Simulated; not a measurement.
# TaFeN2, LDA with spin-orbit coupling: a self-consistent calculation at fixed positions

Program: an electronic-structure code (development build), plane waves with its own PAW datasets. The cell is a known structure type with other elements put in, at an estimated volume. It was generated, and needn't be a real material.

## Input

Lengths are in Å, energies in eV and positions fractional. Keys for the starting density, mixing and convergence are left out.

```yaml
crystal:
  lattice:
    - [3.07887989, 0.0, 0.0]
    - [-1.53943994, 2.66639275, 0.0]
    - [0.0, -1.77759153, 5.70679646]
  atoms:
    - { symbol: Ta, position: [0.5, 0.0, 0.5] }
    - { symbol: Fe, position: [0.0, 0.0, 0.0], spin: 4, spin_axis: [0.0, -0.29739, 0.95475] }
    - { symbol: "N", position: [0.119, 0.238, 0.357] }
    - { symbol: "N", position: [0.881, 0.762, 0.643] }
kpoints:
  mp_grid: { grid: [7, 7, 3], shift: [0.0, 0.0, 0.0] }
magnetization:
  noncollinear: true
  spin_orbit: true
scf:
  occupations: { method: cold, width: 0.0111 }
hamiltonian:
  pseudopotentials: { kind: paw_fr }
  xc: lda
basis:
  ecutwfc: 420
```

## Result

- Free energy: -14872.4085 eV per cell, -3718.1021 eV per atom (its zero depends on the PAW datasets)
- Energy extrapolated to zero smearing: -14872.4085 eV per cell
- Valence electrons: 39
- k-points at the start of the run: 44
- Spin: spinor wavefunctions
- Total spin moment of the cell: about (0.0, 0.0, 3.0) μB

Electrons near each atom are the smooth valence density's integral over a sphere (radii in Å: Ta 1.40, Fe 1.40, N 1.02). The spheres may overlap, only waves up to 11 Å⁻¹ are summed, and the values aren't ionic charges. The spin moments are the program's own, under a smooth weight round each atom that overlaps its neighbours', so an atom can show some of a neighbour's spin and they needn't add up to the total.

| Atom | Electrons | Spin moment (x, y, z), μB |
|---|---|---|
| Ta 1 | 12.60 | 0.00, 0.00, 0.01 |
| Fe 2 | 15.36 | 0.00, -0.04, 2.77 |
| N 3 | 5.30 | 0.00, 0.00, 0.14 |
| N 4 | 5.30 | 0.00, 0.00, 0.14 |

Long-wave Fourier components of the smooth valence density, as its integral over the cell times exp(-iG·r), in electrons:

| h k l | d, Å | Re | Im |
|---|---|---|---|
| 0 0 1 | 5.707 | -1.72 | 0.00 |
| 0 0 2 | 2.853 | 15.8 | 0.00 |
| 0 1 -1 | 2.635 | 9.45 | 0.00 |
| 1 -1 0 | 2.635 | 9.45 | 0.00 |
| 1 0 0 | 2.635 | 9.45 | 0.00 |
| 0 1 0 | 2.546 | 15.9 | 0.00 |
| 1 0 -1 | 2.546 | 15.9 | 0.00 |
| 1 -1 1 | 2.546 | 15.9 | 0.00 |
| 0 1 -2 | 2.263 | 8.64 | 0.00 |
| 1 -1 -1 | 2.263 | 8.63 | 0.00 |
| 1 0 1 | 2.263 | 8.63 | 0.00 |
| 0 1 1 | 2.104 | 1.08 | 0.00 |
| 1 0 -2 | 2.104 | 1.07 | 0.00 |
| 1 -1 2 | 2.104 | 1.07 | 0.00 |

This state isn't known to be the ground state.
